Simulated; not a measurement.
# Nb2Ni6, PBE: a self-consistent calculation at fixed positions

Program: an electronic-structure code (development build), plane waves with its own PAW datasets. The cell matches entry 1522733 of the Crystallography Open Database, at 1.015 times its volume per atom.

## Input

Lengths are in Å, energies in eV and positions fractional. Keys for the starting density, mixing and convergence are left out.

```yaml
crystal:
  lattice:
    - [5.135755, 0.0, 0.0]
    - [0.0, 4.27142, 0.0]
    - [0.0, 0.0, 4.562882]
  atoms:
    - { symbol: Nb, position: [0.0, 0.0, 0.667] }
    - { symbol: Nb, position: [0.5, 0.5, 0.333] }
    - { symbol: Ni, position: [0.0, 0.5, 0.333] }
    - { symbol: Ni, position: [0.5, 0.0, 0.667] }
    - { symbol: Ni, position: [0.25, 0.0, 0.167] }
    - { symbol: Ni, position: [0.75, 0.0, 0.167] }
    - { symbol: Ni, position: [0.75, 0.5, 0.833] }
    - { symbol: Ni, position: [0.25, 0.5, 0.833] }
kpoints:
  mp_grid: { grid: [4, 4, 4], shift: [0.0, 0.0, 0.5] }
magnetization:
  spin_polarized: false
scf:
  occupations: { method: fermi_dirac }
  lower_state_search: "off"
hamiltonian:
  pseudopotentials: { kind: paw }
  xc: pbe
basis:
  ecutwfc: 420
```

## Result

- Free energy: -44145.4087 eV per cell, -5518.1761 eV per atom (its zero depends on the PAW datasets)
- Energy extrapolated to zero smearing: -44145.3207 eV per cell
- Valence electrons: 134
- k-points at the start of the run: 18
- Spin: not polarised

Electrons near each atom are the smooth valence density's integral over a sphere (radii in Å: Nb 1.40, Ni 1.38). The spheres may overlap, only waves up to 11 Å⁻¹ are summed, and the values aren't ionic charges.

| Atom | Electrons |
|---|---|
| Nb 1 | 11.58 |
| Nb 2 | 11.58 |
| Ni 3 | 17.95 |
| Ni 4 | 17.95 |
| Ni 5 | 17.98 |
| Ni 6 | 17.98 |
| Ni 7 | 17.98 |
| Ni 8 | 17.98 |

Long-wave Fourier components of the smooth valence density, as its integral over the cell times exp(-iG·r), in electrons:

| h k l | d, Å | Re | Im |
|---|---|---|---|
| 0 0 1 | 4.563 | 6.19 | 0.00 |
| 1 0 1 | 3.411 | 0.00 | -11.6 |
| 1 0 -1 | 3.411 | 0.00 | 11.6 |
| 1 1 0 | 3.284 | -13.5 | 0.00 |
| 1 -1 0 | 3.284 | -13.5 | 0.00 |
| 0 1 1 | 3.118 | 0.00 | -11.9 |
| 0 1 -1 | 3.118 | 0.00 | 11.9 |
| 1 1 1 | 2.665 | 6.94 | 0.00 |
| 1 1 -1 | 2.665 | 6.94 | 0.00 |
| 1 -1 1 | 2.665 | 6.94 | 0.00 |
| 1 -1 -1 | 2.665 | 6.94 | 0.00 |
| 2 0 0 | 2.568 | -13.8 | 0.00 |
| 0 0 2 | 2.281 | -39.6 | 0.00 |
| 2 0 1 | 2.238 | -38.6 | 0.00 |

This state isn't known to be the ground state.
